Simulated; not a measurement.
# Br2, r2SCAN: a self-consistent calculation at fixed positions

Program: an electronic-structure code (development build), plane waves with its own PAW datasets. The system is an isolated atom, molecule or cluster in a periodic box.

## Input

Lengths are in Å, energies in eV and positions fractional. Keys for the starting density, mixing and convergence are left out.

```yaml
crystal:
  lattice:
    - [11.541595, 0.0, 0.0]
    - [0.0, 11.348791, 0.0]
    - [0.0, 0.0, 12.667184]
  atoms:
    - { symbol: Br, position: [0.403169, 0.463059, 0.436087] }
    - { symbol: Br, position: [0.273198, 0.476724, 0.56926] }
kpoints:
  mp_grid: { grid: [1, 1, 1], shift: [0.0, 0.0, 0.0] }
magnetization:
  spin_polarized: false
scf:
  occupations: { method: fermi_dirac }
  lower_state_search: "off"
hamiltonian:
  pseudopotentials: { kind: paw }
  xc: r2scan
basis:
  ecutwfc: 500
```

## Result

- Free energy: -5585.3520 eV per cell, -2792.6760 eV per atom (its zero depends on the PAW datasets)
- Energy extrapolated to zero smearing: -5585.3520 eV per cell
- Valence electrons: 14
- k-points at the start of the run: 1
- Spin: not polarised

Electrons near each atom are the smooth valence density's integral over a sphere (radii in Å: Br 1.40). The spheres may overlap, only waves up to 11 Å⁻¹ are summed, and the values aren't ionic charges.

| Atom | Electrons |
|---|---|
| Br 1 | 6.04 |
| Br 2 | 6.04 |

Long-wave Fourier components of the smooth valence density, as its integral over the cell times exp(-iG·r), in electrons:

| h k l | d, Å | Re | Im |
|---|---|---|---|
| 0 0 1 | 12.667 | -12.2 | 0.20 |
| 1 0 0 | 11.542 | -6.36 | -10.3 |
| 0 1 0 | 11.349 | -12.8 | -2.46 |
| 1 0 1 | 8.531 | 6.71 | 10.5 |
| 1 0 -1 | 8.531 | 4.39 | 7.36 |
| 0 1 1 | 8.453 | 11.0 | 1.91 |
| 0 1 -1 | 8.453 | 11.3 | 2.37 |
| 1 1 0 | 8.092 | 4.10 | 10.7 |
| 1 -1 0 | 8.092 | 7.51 | 8.17 |
| 1 1 1 | 6.819 | -4.32 | -10.8 |
| 1 1 -1 | 6.819 | -2.86 | -7.87 |
| 1 -1 1 | 6.819 | -8.00 | -8.41 |
| 1 -1 -1 | 6.819 | -5.08 | -5.72 |
| 0 0 2 | 6.334 | 7.70 | -0.26 |

This state isn't known to be the ground state.
